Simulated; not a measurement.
# Sr2Pd2I2, r2SCAN: a self-consistent calculation at fixed positions

Program: an electronic-structure code (development build), plane waves with its own PAW datasets. The cell is a known structure type with other elements put in, at an estimated volume. It was generated, and needn't be a real material.

## Input

Lengths are in Å, energies in eV and positions fractional. Keys for the starting density, mixing and convergence are left out.

```yaml
crystal:
  lattice:
    - [4.537242, 0.0, 0.0]
    - [0.0, 4.537242, 0.0]
    - [0.0, 0.0, 8.771378]
  atoms:
    - { symbol: Sr, position: [0.0, 0.5, 0.2] }
    - { symbol: Sr, position: [0.5, 0.0, 0.8] }
    - { symbol: Pd, position: [0.0, 0.0, 0.0] }
    - { symbol: Pd, position: [0.5, 0.5, 0.0] }
    - { symbol: I, position: [0.0, 0.5, 0.7] }
    - { symbol: I, position: [0.5, 0.0, 0.3] }
kpoints:
  mp_grid: { grid: [4, 4, 2], shift: [0.0, 0.0, 0.5] }
magnetization:
  spin_polarized: false
scf:
  occupations: { method: fermi_dirac }
  lower_state_search: "off"
hamiltonian:
  pseudopotentials: { kind: paw }
  xc: r2scan
basis:
  ecutwfc: 500
```

## Result

- Free energy: -36142.4053 eV per cell, -6023.7342 eV per atom (its zero depends on the PAW datasets)
- Energy extrapolated to zero smearing: -36142.3610 eV per cell
- Valence electrons: 90
- k-points at the start of the run: 6
- Spin: not polarised

Electrons near each atom are the smooth valence density's integral over a sphere (radii in Å: Sr 1.40, Pd 1.40, I 1.40). The spheres may overlap, only waves up to 11 Å⁻¹ are summed, and the values aren't ionic charges.

| Atom | Electrons |
|---|---|
| Sr 1 | 8.15 |
| Sr 2 | 8.15 |
| Pd 3 | 17.30 |
| Pd 4 | 17.30 |
| I 5 | 15.16 |
| I 6 | 15.16 |

Long-wave Fourier components of the smooth valence density, as its integral over the cell times exp(-iG·r), in electrons:

| h k l | d, Å | Re | Im |
|---|---|---|---|
| 0 0 1 | 8.771 | 29.9 | 0.00 |
| 0 0 2 | 4.386 | -2.33 | 0.00 |
| 0 1 1 | 4.030 | 0.00 | -12.1 |
| 0 1 -1 | 4.030 | 0.00 | 12.1 |
| 1 0 1 | 4.030 | 0.00 | 12.1 |
| 1 0 -1 | 4.030 | 0.00 | -12.1 |
| 1 1 0 | 3.208 | -6.67 | 0.00 |
| 1 -1 0 | 3.208 | -6.67 | 0.00 |
| 0 1 2 | 3.153 | 0.00 | 18.3 |
| 0 1 -2 | 3.153 | 0.00 | -18.3 |
| 1 0 2 | 3.153 | 0.00 | -18.3 |
| 1 0 -2 | 3.153 | 0.00 | 18.3 |
| 1 1 1 | 3.013 | 26.9 | 0.00 |
| 1 1 -1 | 3.013 | 26.9 | 0.00 |

This state isn't known to be the ground state.
